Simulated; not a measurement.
# LuOs2O4, PBE: a self-consistent calculation at fixed positions

Program: an electronic-structure code (development build), plane waves with its own PAW datasets. The cell is a known structure type with other elements put in, at an estimated volume. It was generated, and needn't be a real material.

## Input

Lengths are in Å, energies in eV and positions fractional. Keys for the starting density, mixing and convergence are left out.

```yaml
crystal:
  lattice:
    - [3.509805, 0.0, 0.0]
    - [-1.754902, 3.039583, 0.0]
    - [0.0, -2.026385, 8.596166]
  atoms:
    - { symbol: Lu, position: [0.0, 0.0, 0.0] }
    - { symbol: Os, position: [0.21518, 0.43036, 0.64554], spin: 2, spin_axis: [-0.6451, 0.63763, -0.42104] }
    - { symbol: Os, position: [0.78482, 0.56964, 0.35446], spin: 2, spin_axis: [0.144, -0.98714, 0.06947] }
    - { symbol: O, position: [0.1281, 0.2562, 0.3843] }
    - { symbol: O, position: [0.8719, 0.7438, 0.6157] }
    - { symbol: O, position: [0.2926, 0.5852, 0.8778] }
    - { symbol: O, position: [0.7074, 0.4148, 0.1222] }
kpoints:
  mp_grid: { grid: [6, 6, 2], shift: [0.0, 0.0, 0.0] }
magnetization:
  noncollinear: true
  spin_orbit: false
scf:
  occupations: { method: gaussian, width: 0.1234 }
hamiltonian:
  pseudopotentials: { kind: paw }
  xc: pbe
basis:
  ecutwfc: 420
```

## Result

- Free energy: -39767.4098 eV per cell, -5681.0585 eV per atom (its zero depends on the PAW datasets)
- Energy extrapolated to zero smearing: -39767.3872 eV per cell
- Valence electrons: 81
- k-points at the start of the run: 26
- Spin: spinor wavefunctions, with every site's spin moment under 0.01 μB

Electrons near each atom are the smooth valence density's integral over a sphere (radii in Å: Lu 1.40, Os 1.40, O 0.95). The spheres may overlap, only waves up to 11 Å⁻¹ are summed, and the values aren't ionic charges.

| Atom | Electrons |
|---|---|
| Lu 1 | 22.99 |
| Os 2 | 15.00 |
| Os 3 | 15.00 |
| O 4 | 5.73 |
| O 5 | 5.73 |
| O 6 | 5.76 |
| O 7 | 5.76 |

Long-wave Fourier components of the smooth valence density, as its integral over the cell times exp(-iG·r), in electrons:

| h k l | d, Å | Re | Im |
|---|---|---|---|
| 0 0 1 | 8.596 | 5.21 | 0.00 |
| 0 0 2 | 4.298 | 15.8 | 0.00 |
| 0 1 -1 | 3.019 | 24.8 | 0.00 |
| 1 -1 0 | 3.019 | 24.8 | 0.00 |
| 1 0 0 | 3.019 | 24.8 | 0.00 |
| 0 1 0 | 2.958 | -7.13 | 0.00 |
| 1 0 -1 | 2.958 | -7.13 | 0.00 |
| 1 -1 1 | 2.958 | -7.13 | 0.00 |
| 0 0 3 | 2.865 | 31.6 | 0.00 |
| 0 1 -2 | 2.749 | 22.8 | 0.00 |
| 1 -1 -1 | 2.749 | 22.8 | 0.00 |
| 1 0 1 | 2.749 | 22.8 | 0.00 |
| 0 1 1 | 2.619 | 16.6 | 0.00 |
| 1 0 -2 | 2.619 | 16.6 | 0.00 |

This state isn't known to be the ground state.
